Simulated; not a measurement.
# Sn8Au2, r2SCAN: a self-consistent calculation at fixed positions

Program: an electronic-structure code (development build), plane waves with its own PAW datasets. The cell is a slab in vacuum. It was generated, and needn't be a real material.

## Input

Lengths are in Å, energies in eV and positions fractional. Keys for the starting density, mixing and convergence are left out.

```yaml
crystal:
  lattice:
    - [6.438144, 0.0, 0.0]
    - [-0.096123, -6.347245, 0.0]
    - [0.0, 0.0, 20.04193594]
  atoms:
    - { symbol: Sn, position: [0.405977, 0.805124, 0.57519244] }
    - { symbol: Sn, position: [0.09267, 0.142955, 0.57588927] }
    - { symbol: Sn, position: [0.899028, 0.635833, 0.57530917] }
    - { symbol: Sn, position: [0.582364, 0.301814, 0.5733729] }
    - { symbol: Au, position: [0.752921, 0.977316, 0.51035875] }
    - { symbol: Au, position: [0.243729, 0.48573, 0.50571226] }
    - { symbol: Sn, position: [0.579474, 0.671241, 0.42525891] }
    - { symbol: Sn, position: [0.91356, 0.323584, 0.42916046] }
    - { symbol: Sn, position: [0.076087, 0.829265, 0.42718033] }
    - { symbol: Sn, position: [0.422714, 0.162522, 0.42411073] }
kpoints:
  mp_grid: { grid: [3, 3, 1], shift: [0.0, 0.5, 0.0] }
magnetization:
  spin_polarized: false
scf:
  occupations: { method: fermi_dirac }
  lower_state_search: "off"
hamiltonian:
  pseudopotentials: { kind: paw }
  xc: r2scan
efield:
  axis: 3
  dipole_correction: true
basis:
  ecutwfc: 500
```

## Result

- Free energy: -74633.3850 eV per cell, -7463.3385 eV per atom (its zero depends on the PAW datasets)
- Energy extrapolated to zero smearing: -74633.2933 eV per cell
- Valence electrons: 150
- k-points at the start of the run: 5
- Spin: not polarised

Electrons near each atom are the smooth valence density's integral over a sphere (radii in Å: Sn 1.40, Au 1.40). The spheres may overlap, only waves up to 11 Å⁻¹ are summed, and the values aren't ionic charges.

| Atom | Electrons |
|---|---|
| Sn 1 | 12.24 |
| Sn 2 | 12.22 |
| Sn 3 | 12.22 |
| Sn 4 | 12.24 |
| Au 5 | 18.11 |
| Au 6 | 18.08 |
| Sn 7 | 12.16 |
| Sn 8 | 12.16 |
| Sn 9 | 12.16 |
| Sn 10 | 12.15 |

Long-wave Fourier components of the smooth valence density, as its integral over the cell times exp(-iG·r), in electrons:

| h k l | d, Å | Re | Im |
|---|---|---|---|
| 0 0 1 | 20.042 | -136 | 2.32 |
| 0 0 2 | 10.021 | 98.8 | -4.21 |
| 0 0 3 | 6.681 | -50.5 | 5.41 |
| 1 0 0 | 6.437 | 0.03 | 0.61 |
| 0 1 0 | 6.347 | 0.67 | 0.59 |
| 1 0 1 | 6.129 | -0.30 | -0.23 |
| 1 0 -1 | 6.129 | -0.23 | -0.99 |
| 0 1 1 | 6.051 | -0.35 | -0.60 |
| 0 1 -1 | 6.051 | -0.60 | -0.48 |
| 1 0 2 | 5.416 | 1.00 | 0.16 |
| 1 0 -2 | 5.416 | 0.69 | 1.00 |
| 0 1 2 | 5.362 | -0.24 | 0.42 |
| 0 1 -2 | 5.362 | 0.18 | 0.44 |
| 0 0 4 | 5.011 | 4.84 | -5.94 |

This state isn't known to be the ground state.
